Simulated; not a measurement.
# Cu2Ti4S8, r2SCAN: a self-consistent calculation at fixed positions

Program: an electronic-structure code (development build), plane waves with its own PAW datasets. The cell is strained, with displaced atoms. It was generated, and needn't be a real material. It carries a charge of -1 e.

## Input

Lengths are in Å, energies in eV and positions fractional. Keys for the starting density, mixing and convergence are left out.

```yaml
crystal:
  lattice:
    - [-0.042788, 5.293675, 4.835793]
    - [5.039386, -0.007532, 4.800536]
    - [5.03734, 5.256373, -0.005486]
  atoms:
    - { symbol: Cu, position: [0.123993, 0.092746, 0.157145] }
    - { symbol: Cu, position: [0.880026, 0.950202, 0.810595] }
    - { symbol: Ti, position: [0.474326, 0.53793, 0.502941] }
    - { symbol: Ti, position: [0.997174, 0.500188, 0.508169] }
    - { symbol: Ti, position: [0.49405, 0.546859, 0.984626] }
    - { symbol: Ti, position: [0.492467, 0.953092, 0.538885] }
    - { symbol: S, position: [0.281017, 0.18398, 0.308185] }
    - { symbol: S, position: [0.2922, 0.687421, 0.747912] }
    - { symbol: S, position: [0.265819, 0.248489, 0.685374] }
    - { symbol: S, position: [0.733106, 0.254858, 0.737042] }
    - { symbol: S, position: [0.693697, 0.291333, 0.266743] }
    - { symbol: S, position: [0.791973, 0.723108, 0.719584] }
    - { symbol: S, position: [0.27042, 0.703113, 0.289646] }
    - { symbol: S, position: [0.720158, 0.744829, 0.288633] }
kpoints:
  mp_grid: { grid: [3, 3, 3], shift: [0.5, 0.5, 0.5] }
magnetization:
  spin_polarized: false
scf:
  occupations: { method: fermi_dirac }
  lower_state_search: "off"
hamiltonian:
  pseudopotentials: { kind: paw }
  xc: r2scan
total_charge: -1
basis:
  ecutwfc: 500
```

## Result

- Free energy: -30530.3113 eV per cell, -2180.7365 eV per atom (its zero depends on the PAW datasets)
- Energy extrapolated to zero smearing: -30530.1812 eV per cell
- Valence electrons: 135
- k-points at the start of the run: 14
- Spin: not polarised

Electrons near each atom are the smooth valence density's integral over a sphere (radii in Å: Cu 1.40, Ti 1.40, S 1.32). The spheres may overlap, only waves up to 11 Å⁻¹ are summed, and the values aren't ionic charges.

| Atom | Electrons |
|---|---|
| Cu 1 | 18.39 |
| Cu 2 | 19.06 |
| Ti 3 | 11.79 |
| Ti 4 | 11.21 |
| Ti 5 | 10.98 |
| Ti 6 | 11.36 |
| S 7 | 5.46 |
| S 8 | 5.86 |
| S 9 | 5.57 |
| S 10 | 6.06 |
| S 11 | 5.43 |
| S 12 | 5.64 |
| S 13 | 5.74 |
| S 14 | 5.59 |

Long-wave Fourier components of the smooth valence density, as the integral over the cell of the density times exp(-iG·r), in electrons:

| h k l | d, Å | Re | Im |
|---|---|---|---|
| 1 0 0 | 5.867 | -0.27 | -2.82 |
| 0 0 1 | 5.812 | -11.9 | 5.85 |
| 0 1 0 | 5.811 | 7.60 | 3.77 |
| 1 1 1 | 5.801 | -2.29 | 1.20 |
| 1 0 1 | 5.279 | -9.13 | 2.43 |
| 0 1 1 | 5.059 | 1.46 | -2.37 |
| 1 1 0 | 4.821 | 12.0 | -7.47 |
| 1 -1 0 | 3.668 | 29.4 | 9.37 |
| 1 1 2 | 3.637 | -31.4 | -0.34 |
| 2 1 1 | 3.570 | -31.0 | -0.49 |
| 0 1 -1 | 3.549 | 25.5 | -6.28 |
| 1 0 -1 | 3.505 | 29.5 | -0.33 |
| 1 2 1 | 3.476 | -27.8 | 10.5 |
| 2 0 1 | 3.158 | -40.3 | -2.69 |

This state isn't known to be the ground state.
